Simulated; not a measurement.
# Os2H4, RPBE with spin-orbit coupling: a self-consistent calculation at fixed positions

Program: an electronic-structure code (development build), plane waves with its own PAW datasets. The cell is a known structure type with other elements put in, at an estimated volume. It was generated, and needn't be a real material.

## Input

Lengths are in Å, energies in eV and positions fractional. Keys for the starting density, mixing and convergence are left out.

```yaml
crystal:
  lattice:
    - [4.082707, 0.0, 0.0]
    - [0.0, 4.716598, 0.0]
    - [0.0, 0.0, 2.332001]
  atoms:
    - { symbol: Os, position: [0.0, 0.0, 0.0], spin: 2, spin_axis: [0.0, 0.0, 1.0] }
    - { symbol: Os, position: [0.5, 0.5, 0.5], spin: 2, spin_axis: [0.0, 0.0, 1.0] }
    - { symbol: H, position: [0.1614, 0.3725, 0.0] }
    - { symbol: H, position: [0.8386, 0.6275, 0.0] }
    - { symbol: H, position: [0.6614, 0.1275, 0.5] }
    - { symbol: H, position: [0.3386, 0.8725, 0.5] }
kpoints:
  mp_grid: { grid: [5, 4, 8], shift: [0.0, 0.0, 0.5] }
magnetization:
  noncollinear: true
  spin_orbit: true
scf:
  occupations: { method: fermi_dirac, width: 0.0223 }
hamiltonian:
  pseudopotentials: { kind: paw_fr }
  xc: rpbe
basis:
  ecutwfc: 420
```

## Result

- Free energy: -22912.0434 eV per cell, -3818.6739 eV per atom (its zero depends on the PAW datasets)
- Energy extrapolated to zero smearing: -22912.0401 eV per cell
- Valence electrons: 36
- k-points at the start of the run: 36
- Spin: spinor wavefunctions
- Total spin moment of the cell: about (0.0, 0.0, 0.1) μB

Electrons near each atom are the smooth valence density's integral over a sphere (radii in Å: Os 1.40, H 0.66). The spheres may overlap, only waves up to 11 Å⁻¹ are summed, and the values aren't ionic charges. The spin moments are the program's own, under a smooth weight round each atom that overlaps its neighbours', so an atom can show some of a neighbour's spin and they needn't add up to the total.

| Atom | Electrons | Spin moment (x, y, z), μB |
|---|---|---|
| Os 1 | 15.32 | 0.00, 0.00, 0.05 |
| Os 2 | 15.32 | 0.00, 0.00, 0.05 |
| H 3 | 0.69 | 0.00, 0.00, 0.02 |
| H 4 | 0.69 | 0.00, 0.00, 0.02 |
| H 5 | 0.69 | 0.00, 0.00, 0.02 |
| H 6 | 0.69 | 0.00, 0.00, 0.02 |

Long-wave Fourier components of the smooth valence density, as its integral over the cell times exp(-iG·r), in electrons:

| h k l | d, Å | Re | Im |
|---|---|---|---|
| 1 1 0 | 3.087 | 17.7 | 0.00 |
| 1 -1 0 | 3.087 | 17.7 | 0.00 |
| 0 2 0 | 2.358 | 13.4 | 0.00 |
| 0 1 1 | 2.090 | 9.85 | 0.00 |
| 0 1 -1 | 2.090 | 9.85 | 0.00 |
| 1 2 0 | 2.042 | 1.42 | 0.00 |
| 1 -2 0 | 2.042 | -1.42 | 0.00 |
| 2 0 0 | 2.041 | 9.84 | 0.00 |
| 1 0 1 | 2.025 | 11.2 | 0.00 |
| 1 0 -1 | 2.025 | 11.2 | 0.00 |
| 2 1 0 | 1.873 | -0.89 | 0.00 |
| 2 -1 0 | 1.873 | 0.89 | 0.00 |
| 1 1 1 | 1.861 | -0.89 | 0.00 |
| 1 1 -1 | 1.861 | -0.89 | 0.00 |

This state isn't known to be the ground state.
